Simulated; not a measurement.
# SnCdN, PBE: a self-consistent calculation at fixed positions

Program: an electronic-structure code (development build), plane waves with its own PAW datasets. The cell is a known structure type with other elements put in, then strained and with its atoms displaced. It was generated, and needn't be a real material.

## Input

Lengths are in Å, energies in eV and positions fractional. Keys for the starting density, mixing and convergence are left out.

```yaml
crystal:
  lattice:
    - [0.021033, 3.241592, 3.237002]
    - [3.140048, 0.091189, 3.166847]
    - [3.121695, 3.153085, 0.109541]
  atoms:
    - { symbol: Sn, position: [0.966913, 0.123671, 0.849892] }
    - { symbol: Cd, position: [0.324285, 0.164131, 0.275166] }
    - { symbol: "N", position: [0.490356, 0.506722, 0.485286] }
kpoints:
  mp_grid: { grid: [5, 5, 5], shift: [0.5, 0.0, 0.5] }
magnetization:
  spin_polarized: false
scf:
  occupations: { method: fermi_dirac }
  lower_state_search: "off"
hamiltonian:
  pseudopotentials: { kind: paw }
  xc: pbe
basis:
  ecutwfc: 420
```

## Result

- Free energy: -14656.6122 eV per cell, -4885.5374 eV per atom (its zero depends on the PAW datasets)
- Energy extrapolated to zero smearing: -14656.5890 eV per cell
- Valence electrons: 39
- k-points at the start of the run: 63
- Spin: not polarised

Electrons near each atom are the smooth valence density's integral over a sphere (radii in Å: Sn 1.40, Cd 1.40, N 1.02). The spheres may overlap, only waves up to 11 Å⁻¹ are summed, and the values aren't ionic charges.

| Atom | Electrons |
|---|---|
| Sn 1 | 12.53 |
| Cd 2 | 19.18 |
| N 3 | 4.37 |

Long-wave Fourier components of the smooth valence density, as its integral over the cell times exp(-iG·r), in electrons:

| h k l | d, Å | Re | Im |
|---|---|---|---|
| 1 1 1 | 3.709 | 6.27 | 18.1 |
| 1 0 0 | 3.676 | -1.42 | -11.8 |
| 0 1 0 | 3.570 | 10.4 | -19.1 |
| 0 0 1 | 3.542 | -0.76 | -7.57 |
| 1 0 1 | 3.148 | -4.28 | 16.4 |
| 1 1 0 | 3.143 | -3.18 | -5.46 |
| 0 1 1 | 3.120 | -1.07 | -3.50 |
| 2 1 1 | 2.291 | 16.7 | -1.82 |
| 1 2 1 | 2.228 | 17.4 | 2.36 |
| 1 1 2 | 2.216 | 13.8 | 3.65 |
| 1 -1 0 | 2.216 | 11.2 | -3.55 |
| 1 0 -1 | 2.201 | 16.3 | -7.02 |
| 0 1 -1 | 2.163 | 9.04 | 0.51 |
| 2 2 1 | 1.931 | 3.05 | -10.0 |

This state isn't known to be the ground state.
